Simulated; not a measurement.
# Te2S2Hf2, r2SCAN: a self-consistent calculation at fixed positions

Program: an electronic-structure code (development build), plane waves with its own PAW datasets. The cell is a known structure type with other elements put in, then strained and with its atoms displaced. It was generated, and needn't be a real material.

## Input

Lengths are in Å, energies in eV and positions fractional. Keys for the starting density, mixing and convergence are left out.

```yaml
crystal:
  lattice:
    - [3.887516, 0.027212, 0.007268]
    - [0.027212, 3.913552, 0.010081]
    - [0.016518, 0.02291, 8.763869]
  atoms:
    - { symbol: Te, position: [0.947369, 0.979605, 0.002732] }
    - { symbol: Te, position: [0.53607, 0.530844, 0.985567] }
    - { symbol: S, position: [0.983778, 0.43325, 0.631048] }
    - { symbol: S, position: [0.587651, 0.908269, 0.415974] }
    - { symbol: Hf, position: [0.987955, 0.476351, 0.278713] }
    - { symbol: Hf, position: [0.482308, 0.018992, 0.713062] }
kpoints:
  mp_grid: { grid: [5, 5, 2], shift: [0.0, 0.0, 0.5] }
magnetization:
  spin_polarized: false
scf:
  occupations: { method: cold, width: 0.0766 }
  lower_state_search: "off"
hamiltonian:
  pseudopotentials: { kind: paw }
  xc: r2scan
basis:
  ecutwfc: 500
```

## Result

- Free energy: -47267.0109 eV per cell, -7877.8352 eV per atom (its zero depends on the PAW datasets)
- Energy extrapolated to zero smearing: -47267.0118 eV per cell
- Valence electrons: 96
- k-points at the start of the run: 25
- Spin: not polarised

Electrons near each atom are the smooth valence density's integral over a sphere (radii in Å: Te 1.40, S 1.32, Hf 1.40). The spheres may overlap, only waves up to 11 Å⁻¹ are summed, and the values aren't ionic charges.

| Atom | Electrons |
|---|---|
| Te 1 | 14.55 |
| Te 2 | 14.55 |
| S 3 | 5.36 |
| S 4 | 5.33 |
| Hf 5 | 23.69 |
| Hf 6 | 23.80 |

Long-wave Fourier components of the smooth valence density, as its integral over the cell times exp(-iG·r), in electrons:

| h k l | d, Å | Re | Im |
|---|---|---|---|
| 0 0 1 | 8.764 | 11.1 | 2.08 |
| 0 0 2 | 4.382 | -12.6 | -0.74 |
| 0 1 0 | 3.913 | -0.07 | -1.23 |
| 1 0 0 | 3.887 | 0.22 | 7.88 |
| 0 1 1 | 3.580 | 0.12 | 36.1 |
| 0 1 -1 | 3.566 | -2.48 | -28.5 |
| 1 0 1 | 3.558 | 4.91 | -30.1 |
| 1 0 -1 | 3.549 | -3.11 | 38.6 |
| 0 1 2 | 2.926 | -0.53 | -3.38 |
| 0 0 3 | 2.921 | 39.6 | 2.54 |
| 1 0 2 | 2.913 | -4.56 | 13.2 |
| 0 1 -2 | 2.911 | 4.70 | 19.1 |
| 1 0 -2 | 2.903 | 0.44 | -1.15 |
| 1 1 0 | 2.777 | -20.8 | -4.39 |

This state isn't known to be the ground state.
